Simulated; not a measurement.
# Se2WCu, a composed functional: a self-consistent calculation at fixed positions

Program: an electronic-structure code (development build), plane waves with its own PAW datasets. The cell is a known structure type with other elements put in, then strained and with its atoms displaced. It was generated, and needn't be a real material.

## Input

Lengths are in Å, energies in eV and positions fractional. Keys for the starting density, mixing and convergence are left out.

```yaml
crystal:
  lattice:
    - [3.864042, 0.042052, 0.15838]
    - [-1.895603, 3.216006, -0.164599]
    - [-1.641698, 0.884762, 6.327824]
  atoms:
    - { symbol: Se, position: [0.268357, 0.711906, 0.791703] }
    - { symbol: W, position: [0.06007, 0.053269, 0.991272] }
    - { symbol: Cu, position: [0.167771, 0.858179, 0.436318] }
    - { symbol: Se, position: [0.737226, 0.240724, 0.23239] }
kpoints:
  mp_grid: { grid: [5, 6, 3], shift: [0.0, 0.0, 0.0] }
magnetization:
  spin_polarized: false
scf:
  occupations: { method: gaussian, width: 0.0128 }
  lower_state_search: "off"
hamiltonian:
  pseudopotentials: { kind: paw }
  xc: { exchange: { pbe: 0.75, rpbe: 0.25 }, correlation: pbe }
basis:
  ecutwfc: 420
```

## Result

- Free energy: -27954.5297 eV per cell, -6988.6324 eV per atom (its zero depends on the PAW datasets)
- Energy extrapolated to zero smearing: -27954.5293 eV per cell
- Valence electrons: 65
- k-points at the start of the run: 46
- Spin: not polarised

Electrons near each atom are the smooth valence density's integral over a sphere (radii in Å: Se 1.40, W 1.40, Cu 1.40). The spheres may overlap, only waves up to 11 Å⁻¹ are summed, and the values aren't ionic charges.

| Atom | Electrons |
|---|---|
| Se 1 | 15.41 |
| W 2 | 12.44 |
| Cu 3 | 18.58 |
| Se 4 | 15.23 |

Long-wave Fourier components of the smooth valence density, as its integral over the cell times exp(-iG·r), in electrons:

| h k l | d, Å | Re | Im |
|---|---|---|---|
| 0 0 1 | 6.412 | 0.91 | -6.65 |
| 1 0 0 | 3.324 | 12.8 | -16.2 |
| 0 1 0 | 3.217 | 14.8 | 8.74 |
| 0 0 2 | 3.206 | -2.63 | 14.8 |
| 1 -1 0 | 3.197 | -19.5 | -10.6 |
| 1 -1 -1 | 3.175 | 18.2 | 9.88 |
| 1 0 -1 | 3.118 | -16.9 | 10.1 |
| 0 1 1 | 3.015 | -18.6 | -17.7 |
| 1 0 1 | 2.808 | 15.1 | 4.53 |
| 0 1 -1 | 2.753 | 13.0 | -4.78 |
| 1 -1 1 | 2.626 | -1.16 | 15.4 |
| 1 -1 -2 | 2.588 | 12.6 | -6.39 |
| 1 0 -2 | 2.470 | -3.81 | -16.0 |
| 0 1 2 | 2.411 | -1.43 | 11.6 |

This state isn't known to be the ground state.
